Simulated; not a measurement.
# O4Tl2Ga2, PBEsol with spin-orbit coupling: a self-consistent calculation at fixed positions

Program: an electronic-structure code (development build), plane waves with its own PAW datasets. The cell is a known structure type with other elements put in, at an estimated volume. It was generated, and needn't be a real material.

## Input

Lengths are in Å, energies in eV and positions fractional. Keys for the starting density, mixing and convergence are left out.

```yaml
crystal:
  lattice:
    - [2.76707, 4.792701, 0.0]
    - [-2.76707, 4.792701, 0.0]
    - [-2.76707, 1.597564, 4.755294]
  atoms:
    - { symbol: O, position: [0.5, 0.5, 0.0] }
    - { symbol: O, position: [0.0, 0.5, 0.0] }
    - { symbol: O, position: [0.5, 0.0, 0.0] }
    - { symbol: O, position: [0.5, 0.0, 0.5] }
    - { symbol: Tl, position: [0.123, 0.754, 0.369] }
    - { symbol: Tl, position: [0.877, 0.246, 0.631] }
    - { symbol: Ga, position: [0.381, 0.238, 0.143] }
    - { symbol: Ga, position: [0.619, 0.762, 0.857] }
kpoints:
  mp_grid: { grid: [4, 5, 4], shift: [0.0, 0.5, 0.5] }
magnetization:
  noncollinear: true
  spin_orbit: true
scf:
  occupations: { method: fermi_dirac }
hamiltonian:
  pseudopotentials: { kind: paw_fr }
  xc: pbesol
basis:
  ecutwfc: 420
```

## Result

- Free energy: -32389.7711 eV per cell, -4048.7214 eV per atom (its zero depends on the PAW datasets)
- Energy extrapolated to zero smearing: -32389.7711 eV per cell
- Valence electrons: 76
- k-points at the start of the run: 40
- Spin: spinor wavefunctions, with every site's spin moment under 0.01 μB

Electrons near each atom are the smooth valence density's integral over a sphere (radii in Å: O 0.95, Tl 1.40, Ga 1.40). The spheres may overlap, only waves up to 11 Å⁻¹ are summed, and the values aren't ionic charges.

| Atom | Electrons |
|---|---|
| O 1 | 5.81 |
| O 2 | 5.81 |
| O 3 | 5.81 |
| O 4 | 5.87 |
| Tl 5 | 11.09 |
| Tl 6 | 11.09 |
| Ga 7 | 14.63 |
| Ga 8 | 14.63 |

Long-wave Fourier components of the smooth valence density, as its integral over the cell times exp(-iG·r), in electrons:

| h k l | d, Å | Re | Im |
|---|---|---|---|
| 0 0 1 | 4.755 | 11.3 | 0.00 |
| 1 0 0 | 4.543 | -12.9 | 0.00 |
| 1 1 0 | 4.543 | -12.9 | 0.00 |
| 0 1 1 | 4.543 | -12.9 | 0.00 |
| 0 1 0 | 3.978 | 1.92 | 0.00 |
| 1 0 -1 | 3.978 | 1.92 | 0.00 |
| 1 1 1 | 3.978 | 1.92 | 0.00 |
| 1 0 1 | 2.861 | -30.3 | 0.00 |
| 1 1 -1 | 2.861 | -30.3 | 0.00 |
| 0 1 2 | 2.861 | -30.3 | 0.00 |
| 1 2 1 | 2.767 | 29.7 | 0.00 |
| 1 -1 -1 | 2.767 | 29.7 | 0.00 |
| 2 1 0 | 2.767 | 29.7 | 0.00 |
| 0 1 -1 | 2.452 | -2.57 | 0.00 |

This state isn't known to be the ground state.
